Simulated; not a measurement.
# LaTlGa3, HSE06: a self-consistent calculation at fixed positions

Program: an electronic-structure code (development build), plane waves with its own PAW datasets. The cell is a known structure type with other elements put in, then strained and with its atoms displaced. It was generated, and needn't be a real material.

## Input

Lengths are in Å, energies in eV and positions fractional. Keys for the starting density, mixing and convergence are left out.

```yaml
crystal:
  lattice:
    - [0.030141, 4.556526, -0.001288]
    - [4.484596, 0.030141, -0.048069]
    - [2.317261, 2.294938, -5.511663]
  atoms:
    - { symbol: La, position: [0.144351, 0.178279, 0.70021] }
    - { symbol: Tl, position: [0.477413, 0.537905, 0.988368] }
    - { symbol: Ga, position: [0.874745, 0.420056, 0.225055] }
    - { symbol: Ga, position: [0.340618, 0.86581, 0.23248] }
    - { symbol: Ga, position: [0.772709, 0.756541, 0.497838] }
kpoints:
  mp_grid: { grid: [3, 3, 2], shift: [0, 0, 0] }
magnetization:
  spin_polarized: false
scf:
  occupations: { method: fermi_dirac }
hamiltonian:
  pseudopotentials: { kind: paw }
  xc: hse06
basis:
  ecutwfc: 420
```

## Result

The hybrid ran on the mesh above. Its free energy and density were then corrected to a 4×5×4 mesh, by adding the change that a PBE run showed between the two meshes.

- Free energy: -29053.6395 eV per cell, -5810.7279 eV per atom (its zero depends on the PAW datasets)
- Valence electrons: 63
- k-points at the start of the run: 10
- Spin: not polarised

Electrons near each atom are the smooth valence density's integral over a sphere (radii in Å: La 1.40, Tl 1.40, Ga 1.40). The spheres may overlap, only waves up to 11 Å⁻¹ are summed, and the values aren't ionic charges.

| Atom | Electrons |
|---|---|
| La 1 | 8.09 |
| Tl 2 | 11.65 |
| Ga 3 | 12.05 |
| Ga 4 | 12.12 |
| Ga 5 | 12.08 |

Long-wave Fourier components of the smooth valence density, as its integral over the cell times exp(-iG·r), in electrons:

| h k l | d, Å | Re | Im |
|---|---|---|---|
| 0 0 1 | 5.486 | -0.32 | -14.7 |
| 1 0 1 | 4.208 | -7.83 | -8.90 |
| 1 0 0 | 4.207 | -2.05 | 2.91 |
| 0 1 1 | 4.182 | -2.75 | -2.61 |
| 0 1 0 | 4.119 | -8.00 | 10.0 |
| 1 1 1 | 3.217 | 2.93 | -4.79 |
| 1 -1 0 | 3.175 | 2.03 | -1.45 |
| 0 1 2 | 2.865 | -7.86 | 9.89 |
| 1 0 2 | 2.853 | -9.63 | 8.29 |
| 1 0 -1 | 2.852 | -9.60 | -8.81 |
| 0 1 -1 | 2.804 | -12.8 | -8.94 |
| 1 1 2 | 2.795 | -7.23 | 21.5 |
| 1 -1 -1 | 2.766 | -1.41 | -17.7 |
| 1 1 0 | 2.756 | -3.77 | -18.6 |

This state isn't known to be the ground state.
